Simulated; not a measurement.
# O3CoPr, a composed functional: a self-consistent calculation at fixed positions

Program: an electronic-structure code (development build), plane waves with its own PAW datasets. The cell is a known structure type with other elements put in, at an estimated volume. It was generated, and needn't be a real material.

## Input

Lengths are in Å, energies in eV and positions fractional. Keys for the starting density, mixing and convergence are left out.

```yaml
crystal:
  lattice:
    - [3.758825, 0.0, 0.0]
    - [0.0, 3.758825, 0.0]
    - [0.0, 0.0, 3.758825]
  atoms:
    - { symbol: O, position: [0.5, 0.5, 0.0] }
    - { symbol: O, position: [0.0, 0.5, 0.5] }
    - { symbol: O, position: [0.5, 0.0, 0.5] }
    - { symbol: Co, position: [0.5, 0.5, 0.5] }
    - { symbol: Pr, position: [0.0, 0.0, 0.0] }
kpoints:
  mp_grid: { grid: [3, 3, 3], shift: [0, 0, 0] }
magnetization:
  spin_polarized: false
scf:
  occupations: { method: fermi_dirac }
hamiltonian:
  pseudopotentials: { kind: paw }
  xc:
    exchange: pbe
    correlation: pbe
    exx: { coeff: 0.187, omega: 0.201 }
basis:
  ecutwfc: 420
```

## Result

The hybrid ran on the mesh above. Its free energy and density were then corrected to a 5×5×5 mesh, by adding the change that a PBE run showed between the two meshes.

- Free energy: -13765.5003 eV per cell, -2753.1001 eV per atom (its zero depends on the PAW datasets)
- Valence electrons: 48
- Spin: not polarised

Electrons near each atom are the smooth valence density's integral over a sphere (radii in Å: O 0.95, Co 1.39, Pr 1.40). The spheres may overlap, only waves up to 11 Å⁻¹ are summed, and the values aren't ionic charges.

| Atom | Electrons |
|---|---|
| O 1 | 5.76 |
| O 2 | 5.76 |
| O 3 | 5.76 |
| Co 4 | 18.20 |
| Pr 5 | 10.26 |

Long-wave Fourier components of the smooth valence density, as the integral over the cell of the density times exp(-iG·r), in electrons:

| h k l | d, Å | Re | Im |
|---|---|---|---|
| 0 0 1 | 3.759 | -11.4 | 0.00 |
| 0 1 0 | 3.759 | -11.4 | 0.00 |
| 1 0 0 | 3.759 | -11.4 | 0.00 |
| 0 1 1 | 2.658 | 12.1 | 0.00 |
| 0 1 -1 | 2.658 | 12.1 | 0.00 |
| 1 0 1 | 2.658 | 12.1 | 0.00 |
| 1 0 -1 | 2.658 | 12.1 | 0.00 |
| 1 1 0 | 2.658 | 12.1 | 0.00 |
| 1 -1 0 | 2.658 | 12.1 | 0.00 |
| 1 1 1 | 2.170 | 2.97 | 0.00 |
| 1 1 -1 | 2.170 | 2.97 | 0.00 |
| 1 -1 1 | 2.170 | 3.02 | 0.00 |
| 1 -1 -1 | 2.170 | 2.97 | 0.00 |
| 0 0 2 | 1.879 | 19.2 | 0.00 |

A later search on this cell and these settings reached a state 60 meV per atom lower, so the state above isn't the ground state. Spin polarisation was switched off, and a magnetic state may lie much lower.
